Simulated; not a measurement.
# Na6Cl6, a composed functional: a self-consistent calculation at fixed positions

Program: an electronic-structure code (development build), plane waves with its own PAW datasets. The cell is a known structure type with other elements put in, then strained and with its atoms displaced. It was generated, and needn't be a real material.

## Input

Lengths are in Å, energies in eV and positions fractional. Keys for the starting density, mixing and convergence are left out.

```yaml
crystal:
  lattice:
    - [3.909021, 6.880948, -0.028406]
    - [-8.024433, 0.115726, 0.019814]
    - [-0.017663, -0.019051, 7.306532]
  atoms:
    - { symbol: Na, position: [0.347467, 0.343037, 0.525401] }
    - { symbol: Na, position: [0.004987, 0.325791, 0.01557] }
    - { symbol: Na, position: [0.015357, 0.666084, 0.520102] }
    - { symbol: Na, position: [0.309836, 0.012848, 0.012557] }
    - { symbol: Na, position: [0.663504, 0.988849, 0.519188] }
    - { symbol: Na, position: [0.684921, 0.67179, 0.030166] }
    - { symbol: Cl, position: [0.013511, 0.664357, 0.902513] }
    - { symbol: Cl, position: [0.338283, 0.012988, 0.441804] }
    - { symbol: Cl, position: [0.672431, 0.991224, 0.915964] }
    - { symbol: Cl, position: [0.658024, 0.649691, 0.406386] }
    - { symbol: Cl, position: [0.308838, 0.318581, 0.913741] }
    - { symbol: Cl, position: [3.7e-05, 0.332656, 0.424701] }
kpoints:
  mp_grid: { grid: [3, 3, 3], shift: [0.0, 0.0, 0.5] }
magnetization:
  spin_polarized: false
scf:
  occupations: { method: fermi_dirac }
  lower_state_search: "off"
hamiltonian:
  pseudopotentials: { kind: paw }
  xc: { exchange: { rpbe: 0.2, slater: 0.8 }, correlation: pbesol }
basis:
  ecutwfc: 420
```

## Result

- Free energy: -15041.7078 eV per cell, -1253.4757 eV per atom (its zero depends on the PAW datasets)
- Energy extrapolated to zero smearing: -15041.7078 eV per cell
- Valence electrons: 96
- k-points at the start of the run: 14
- Spin: not polarised

Electrons near each atom are the smooth valence density's integral over a sphere (radii in Å: Na 1.40, Cl 1.28). The spheres may overlap, only waves up to 11 Å⁻¹ are summed, and the values aren't ionic charges.

| Atom | Electrons |
|---|---|
| Na 1 | 8.25 |
| Na 2 | 8.24 |
| Na 3 | 8.22 |
| Na 4 | 8.21 |
| Na 5 | 8.20 |
| Na 6 | 8.20 |
| Cl 7 | 6.17 |
| Cl 8 | 6.17 |
| Cl 9 | 6.16 |
| Cl 10 | 6.18 |
| Cl 11 | 6.19 |
| Cl 12 | 6.17 |

Long-wave Fourier components of the smooth valence density, as its integral over the cell times exp(-iG·r), in electrons:

| h k l | d, Å | Re | Im |
|---|---|---|---|
| 0 0 1 | 7.306 | -0.76 | 1.81 |
| 0 1 0 | 7.034 | -0.05 | -0.80 |
| 1 0 0 | 6.936 | 1.74 | -1.78 |
| 1 -1 0 | 6.858 | 2.17 | -0.14 |
| 0 1 1 | 5.072 | 2.00 | 0.61 |
| 0 1 -1 | 5.063 | 0.98 | -2.00 |
| 1 0 -1 | 5.044 | 1.01 | -0.98 |
| 1 -1 -1 | 5.018 | 2.52 | 1.98 |
| 1 0 1 | 5.017 | 5.89 | 0.85 |
| 1 -1 1 | 4.983 | 2.79 | -1.68 |
| 1 1 0 | 4.058 | -36.6 | 0.08 |
| 1 -2 0 | 4.011 | -33.1 | 1.34 |
| 2 -1 0 | 3.957 | -38.8 | 0.97 |
| 0 0 2 | 3.653 | 54.7 | 12.1 |

This state isn't known to be the ground state.
